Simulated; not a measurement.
# In, a composed functional: a self-consistent calculation at fixed positions

Program: an electronic-structure code (development build), plane waves with its own PAW datasets. The cell matches entry 9017521 of the Crystallography Open Database, at 0.972 times its volume per atom.

## Input

Lengths are in Å, energies in eV and positions fractional. Keys for the starting density, mixing and convergence are left out.

```yaml
crystal:
  lattice:
    - [-1.61103696, 1.61103696, 2.44924171]
    - [1.61103696, -1.61103696, 2.44924171]
    - [1.61103696, 1.61103696, -2.44924171]
  atoms:
    - { symbol: In, position: [0.0, 0.0, 0.0] }
kpoints:
  mp_grid: { grid: [7, 7, 8], shift: [0.0, 0.0, 0.0] }
magnetization:
  spin_polarized: false
scf:
  occupations: { method: tetrahedron }
  lower_state_search: "off"
hamiltonian:
  pseudopotentials: { kind: paw }
  xc: { exchange: r2scan, correlation: pbesol }
basis:
  ecutwfc: 500
```

## Result

- Free energy: -5620.7283 eV per cell, -5620.7283 eV per atom (its zero depends on the PAW datasets)
- Valence electrons: 13
- k-points at the start of the run: 116
- Spin: not polarised

Electrons near each atom are the smooth valence density's integral over a sphere (radii in Å: In 1.40). The spheres may overlap, only waves up to 11 Å⁻¹ are summed, and the values aren't ionic charges.

| Atom | Electrons |
|---|---|
| In 1 | 11.39 |

Long-wave Fourier components of the smooth valence density, as its integral over the cell times exp(-iG·r), in electrons:

| h k l | d, Å | Re | Im |
|---|---|---|---|
| 0 1 0 | 2.692 | 6.81 | 0.00 |
| 0 1 -1 | 2.692 | 6.81 | 0.00 |
| 1 0 0 | 2.692 | 6.81 | 0.00 |
| 1 0 -1 | 2.692 | 6.81 | 0.00 |
| 1 1 -1 | 2.449 | 6.16 | 0.00 |
| 0 0 1 | 2.278 | 5.63 | 0.00 |
| 1 -1 0 | 2.278 | 5.62 | 0.00 |
| 0 2 -1 | 1.668 | 3.55 | 0.00 |
| 1 1 0 | 1.668 | 3.55 | 0.00 |
| 1 1 -2 | 1.668 | 3.55 | 0.00 |
| 2 0 -1 | 1.668 | 3.55 | 0.00 |
| 1 -1 1 | 1.611 | 3.34 | 0.00 |
| 1 -1 -1 | 1.611 | 3.34 | 0.00 |
| 1 2 -2 | 1.456 | 2.67 | 0.00 |

This state isn't known to be the ground state.
